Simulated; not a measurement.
# Bi4Cl4S4, PBE: a self-consistent calculation at fixed positions

Program: an electronic-structure code (development build), plane waves with its own PAW datasets. The cell is strained, with displaced atoms. It was generated, and needn't be a real material.

## Input

Lengths are in Å, energies in eV and positions fractional. Keys for the starting density, mixing and convergence are left out.

```yaml
crystal:
  lattice:
    - [7.560057, -0.007122, -0.015265]
    - [-0.009129, 9.93304, -0.110365]
    - [-0.00793, -0.044728, 3.971428]
  atoms:
    - { symbol: Bi, position: [0.120099, 0.161886, 0.289543] }
    - { symbol: Bi, position: [0.855727, 0.876012, 0.756481] }
    - { symbol: Bi, position: [0.652312, 0.372832, 0.34988] }
    - { symbol: Bi, position: [0.370591, 0.610399, 0.796055] }
    - { symbol: Cl, position: [0.451756, 0.824423, 0.246085] }
    - { symbol: Cl, position: [0.515365, 0.230926, 0.653994] }
    - { symbol: Cl, position: [0.987169, 0.735459, 0.217336] }
    - { symbol: Cl, position: [0.013372, 0.273965, 0.743192] }
    - { symbol: S, position: [0.776709, 0.027728, 0.205171] }
    - { symbol: S, position: [0.223648, 0.904232, 0.732779] }
    - { symbol: S, position: [0.256909, 0.449682, 0.291197] }
    - { symbol: S, position: [0.776871, 0.544426, 0.847593] }
kpoints:
  mp_grid: { grid: [3, 2, 5], shift: [0.0, 0.5, 0.5] }
magnetization:
  spin_polarized: false
scf:
  occupations: { method: fermi_dirac }
  lower_state_search: "off"
hamiltonian:
  pseudopotentials: { kind: paw }
  xc: pbe
basis:
  ecutwfc: 420
```

## Result

- Free energy: -57511.9176 eV per cell, -4792.6598 eV per atom (its zero depends on the PAW datasets)
- Energy extrapolated to zero smearing: -57511.8812 eV per cell
- Valence electrons: 112
- k-points at the start of the run: 15
- Spin: not polarised

Electrons near each atom are the smooth valence density's integral over a sphere (radii in Å: Bi 1.40, Cl 1.28, S 1.32). The spheres may overlap, only waves up to 11 Å⁻¹ are summed, and the values aren't ionic charges.

| Atom | Electrons |
|---|---|
| Bi 1 | 12.79 |
| Bi 2 | 12.82 |
| Bi 3 | 12.93 |
| Bi 4 | 12.58 |
| Cl 5 | 6.16 |
| Cl 6 | 6.46 |
| Cl 7 | 6.29 |
| Cl 8 | 6.42 |
| S 9 | 5.36 |
| S 10 | 5.08 |
| S 11 | 5.25 |
| S 12 | 5.14 |

Long-wave Fourier components of the smooth valence density, as its integral over the cell times exp(-iG·r), in electrons:

| h k l | d, Å | Re | Im |
|---|---|---|---|
| 0 1 0 | 9.931 | -1.51 | -1.57 |
| 1 0 0 | 7.560 | 3.75 | 1.27 |
| 1 -1 0 | 6.021 | 17.0 | 3.37 |
| 1 1 0 | 6.010 | 18.6 | 1.28 |
| 0 2 0 | 4.966 | -8.88 | 8.10 |
| 1 -2 0 | 4.154 | 14.2 | 5.87 |
| 1 2 0 | 4.147 | -24.1 | 2.90 |
| 0 0 1 | 3.971 | -4.99 | 0.41 |
| 2 0 0 | 3.780 | -2.24 | 3.40 |
| 0 1 -1 | 3.716 | 13.9 | 13.6 |
| 0 1 1 | 3.659 | -13.4 | 10.4 |
| 2 -1 0 | 3.535 | 32.5 | 2.50 |
| 2 1 0 | 3.530 | -26.8 | -1.64 |
| 1 0 -1 | 3.521 | 4.60 | 0.73 |

This state isn't known to be the ground state.
